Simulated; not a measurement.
# Na4Mg2Sn2Ge, BLYP: a self-consistent calculation at fixed positions

Program: an electronic-structure code (development build), plane waves with its own PAW datasets. The cell is a crystal's, with a point defect. It was generated, and needn't be a real material.

## Input

Lengths are in Å, energies in eV and positions fractional. Keys for the starting density, mixing and convergence are left out.

```yaml
crystal:
  lattice:
    - [5.001048, 0.087, -0.05954]
    - [-2.42518, 4.482575, 0.182473]
    - [-0.119054, 0.352576, 10.179531]
  atoms:
    - { symbol: Na, position: [0.318303, 0.655166, 0.587416] }
    - { symbol: Na, position: [0.694672, 0.355472, 0.088126] }
    - { symbol: Na, position: [0.327194, 0.648883, 0.922315] }
    - { symbol: Na, position: [0.70571, 0.332609, 0.42225] }
    - { symbol: Mg, position: [0.006471, 0.999177, 0.238695] }
    - { symbol: Mg, position: [0.026153, 0.032813, 0.765547] }
    - { symbol: Sn, position: [0.361364, 0.708052, 0.246693] }
    - { symbol: Sn, position: [0.620978, 0.29144, 0.767447] }
    - { symbol: Ge, position: [0.965963, 0.019866, 0.505723] }
kpoints:
  mp_grid: { grid: [4, 4, 2], shift: [0.0, 0.5, 0.0] }
magnetization:
  spin_polarized: false
scf:
  occupations: { method: fermi_dirac }
  lower_state_search: "off"
hamiltonian:
  pseudopotentials: { kind: paw }
  xc: blyp
basis:
  ecutwfc: 420
```

## Result

- Free energy: -26198.0942 eV per cell, -2910.8994 eV per atom (its zero depends on the PAW datasets)
- Energy extrapolated to zero smearing: -26198.0100 eV per cell
- Valence electrons: 98
- k-points at the start of the run: 16
- Spin: not polarised

Electrons near each atom are the smooth valence density's integral over a sphere (radii in Å: Na 1.40, Mg 1.40, Sn 1.40, Ge 1.40). The spheres may overlap, only waves up to 11 Å⁻¹ are summed, and the values aren't ionic charges.

| Atom | Electrons |
|---|---|
| Na 1 | 8.31 |
| Na 2 | 8.29 |
| Na 3 | 8.28 |
| Na 4 | 8.35 |
| Mg 5 | 8.93 |
| Mg 6 | 8.99 |
| Sn 7 | 12.30 |
| Sn 8 | 12.32 |
| Ge 9 | 12.82 |

Long-wave Fourier components of the smooth valence density, as its integral over the cell times exp(-iG·r), in electrons:

| h k l | d, Å | Re | Im |
|---|---|---|---|
| 0 0 1 | 10.159 | -10.2 | 0.36 |
| 0 0 2 | 5.080 | -11.4 | 0.57 |
| 0 1 0 | 4.516 | 5.20 | -3.31 |
| 1 0 0 | 4.440 | 1.70 | 0.78 |
| 1 -1 0 | 4.309 | -0.34 | 4.66 |
| 0 1 1 | 4.236 | -1.62 | 1.27 |
| 1 0 1 | 4.085 | -11.9 | -3.81 |
| 1 0 -1 | 4.051 | -11.1 | -0.88 |
| 1 -1 -1 | 4.047 | -12.6 | -7.02 |
| 0 1 -1 | 4.025 | -20.4 | 0.96 |
| 1 -1 1 | 3.891 | -4.13 | -2.35 |
| 0 1 2 | 3.497 | -4.45 | 0.13 |
| 0 0 3 | 3.386 | -17.7 | 1.75 |
| 1 -1 -2 | 3.378 | -4.46 | 5.67 |

This state isn't known to be the ground state.
